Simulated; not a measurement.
# Bi2MnGeS4, r2SCAN with spin-orbit coupling: a self-consistent calculation at fixed positions

Program: an electronic-structure code (development build), plane waves with its own PAW datasets. The cell is a known structure type with other elements put in, at an estimated volume. It was generated, and needn't be a real material.

## Input

Lengths are in Å, energies in eV and positions fractional. Keys for the starting density, mixing and convergence are left out.

```yaml
crystal:
  lattice:
    - [-3.871727, 3.871727, 3.209768]
    - [3.871727, -3.871727, 3.209768]
    - [3.871727, 3.871727, -3.209768]
  atoms:
    - { symbol: Bi, position: [0.5, 0.0, 0.5] }
    - { symbol: Bi, position: [0.0, 0.5, 0.5] }
    - { symbol: Mn, position: [0.5, 0.5, 0.0] }
    - { symbol: Ge, position: [0.0, 0.0, 0.0] }
    - { symbol: S, position: [0.40448, 0.40448, 0.34576] }
    - { symbol: S, position: [0.59552, 0.94128, 0.0] }
    - { symbol: S, position: [0.05872, 0.05872, 0.65424] }
    - { symbol: S, position: [0.94128, 0.59552, 0.0] }
kpoints:
  mp_grid: { grid: [4, 4, 4], shift: [0.5, 0.5, 0.5] }
magnetization:
  noncollinear: true
  spin_orbit: true
scf:
  occupations: { method: cold, width: 0.1243 }
hamiltonian:
  pseudopotentials: { kind: paw_fr }
  xc: r2scan
basis:
  ecutwfc: 500
```

## Result

- Free energy: -36577.7180 eV per cell, -4572.2147 eV per atom (its zero depends on the PAW datasets)
- Energy extrapolated to zero smearing: -36577.7155 eV per cell
- Valence electrons: 83
- k-points at the start of the run: 11
- Spin: spinor wavefunctions, with every site's spin moment under 0.01 μB

Electrons near each atom are the smooth valence density's integral over a sphere (radii in Å: Bi 1.40, Mn 1.40, Ge 1.40, S 1.32). The spheres may overlap, only waves up to 11 Å⁻¹ are summed, and the values aren't ionic charges.

| Atom | Electrons |
|---|---|
| Bi 1 | 12.70 |
| Bi 2 | 12.70 |
| Mn 3 | 14.02 |
| Ge 4 | 12.87 |
| S 5 | 5.20 |
| S 6 | 5.20 |
| S 7 | 5.20 |
| S 8 | 5.20 |

Long-wave Fourier components of the smooth valence density, as its integral over the cell times exp(-iG·r), in electrons:

| h k l | d, Å | Re | Im |
|---|---|---|---|
| 0 0 1 | 5.475 | 5.38 | 0.00 |
| 1 -1 0 | 5.475 | 5.38 | 0.00 |
| 1 0 0 | 4.942 | -0.09 | 0.00 |
| 0 1 0 | 4.942 | -0.09 | 0.00 |
| 0 1 -1 | 4.942 | -0.09 | 0.00 |
| 1 0 -1 | 4.942 | -0.09 | 0.00 |
| 1 -1 1 | 3.872 | 34.1 | 0.00 |
| 1 -1 -1 | 3.872 | 34.1 | 0.00 |
| 1 1 -1 | 3.210 | 26.0 | 0.00 |
| 0 1 1 | 3.048 | -1.12 | 7.82 |
| 0 1 -2 | 3.048 | -1.12 | 7.82 |
| 1 0 1 | 3.048 | -1.12 | 7.82 |
| 2 -1 0 | 3.048 | -1.12 | -7.82 |
| 1 0 -2 | 3.048 | -1.12 | 7.82 |

A later search on this cell and these settings reached a lower state, so the state above isn't the ground state.
